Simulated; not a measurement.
# Ge4Pt3Se4, PBE with spin-orbit coupling: a self-consistent calculation at fixed positions

Program: an electronic-structure code (development build), plane waves with its own PAW datasets. The cell is a crystal's, with a point defect. It was generated, and needn't be a real material.

## Input

Lengths are in Å, energies in eV and positions fractional. Keys for the starting density, mixing and convergence are left out.

```yaml
crystal:
  lattice:
    - [6.109739, 0.086854, 0.015449]
    - [0.087677, 6.093949, 0.054179]
    - [0.01539, 0.053465, 6.095969]
  atoms:
    - { symbol: Ge, position: [0.393287, 0.124099, 0.648702] }
    - { symbol: Ge, position: [0.617561, 0.918825, 0.118528] }
    - { symbol: Ge, position: [0.121332, 0.146253, 0.111835] }
    - { symbol: Ge, position: [0.862887, 0.850213, 0.617364] }
    - { symbol: Pt, position: [0.988414, 0.715068, 0.027521] }
    - { symbol: Pt, position: [0.486739, 0.721476, 0.512765] }
    - { symbol: Pt, position: [0.522158, 0.210678, 0.993458] }
    - { symbol: Se, position: [0.616339, 0.403502, 0.390095] }
    - { symbol: Se, position: [0.340371, 0.640846, 0.895229] }
    - { symbol: Se, position: [0.872221, 0.35667, 0.894185] }
    - { symbol: Se, position: [0.154742, 0.625988, 0.387799] }
kpoints:
  mp_grid: { grid: [3, 3, 3], shift: [0.0, 0.5, 0.0] }
magnetization:
  noncollinear: true
  spin_orbit: true
scf:
  occupations: { method: fermi_dirac }
hamiltonian:
  pseudopotentials: { kind: paw_fr }
  xc: pbe
basis:
  ecutwfc: 420
```

## Result

- Free energy: -76728.7462 eV per cell, -6975.3406 eV per atom (its zero depends on the PAW datasets)
- Energy extrapolated to zero smearing: -76728.6558 eV per cell
- Valence electrons: 174
- k-points at the start of the run: 14
- Spin: spinor wavefunctions, with every site's spin moment under 0.01 μB

Electrons near each atom are the smooth valence density's integral over a sphere (radii in Å: Ge 1.40, Pt 1.40, Se 1.40). The spheres may overlap, only waves up to 11 Å⁻¹ are summed, and the values aren't ionic charges.

| Atom | Electrons |
|---|---|
| Ge 1 | 12.88 |
| Ge 2 | 13.65 |
| Ge 3 | 12.74 |
| Ge 4 | 12.69 |
| Pt 5 | 17.16 |
| Pt 6 | 17.43 |
| Pt 7 | 17.61 |
| Se 8 | 15.22 |
| Se 9 | 15.17 |
| Se 10 | 15.20 |
| Se 11 | 15.27 |

Long-wave Fourier components of the smooth valence density, as its integral over the cell times exp(-iG·r), in electrons:

| h k l | d, Å | Re | Im |
|---|---|---|---|
| 1 0 0 | 6.108 | -17.8 | -0.49 |
| 0 0 1 | 6.095 | 18.2 | 0.28 |
| 0 1 0 | 6.091 | -7.49 | 15.0 |
| 1 1 0 | 4.376 | 1.86 | 17.1 |
| 0 1 1 | 4.347 | 9.51 | -16.9 |
| 1 0 1 | 4.324 | 16.7 | -1.38 |
| 1 0 -1 | 4.304 | 17.3 | 4.86 |
| 0 1 -1 | 4.271 | 6.69 | -22.8 |
| 1 -1 0 | 4.253 | -15.1 | -9.08 |
| 1 1 1 | 3.582 | -6.12 | 3.39 |
| 1 1 -1 | 3.528 | -11.4 | 7.83 |
| 1 -1 -1 | 3.503 | -14.9 | -1.12 |
| 1 -1 1 | 3.473 | -14.0 | -5.04 |
| 2 0 0 | 3.054 | 26.7 | -0.12 |

This state isn't known to be the ground state.
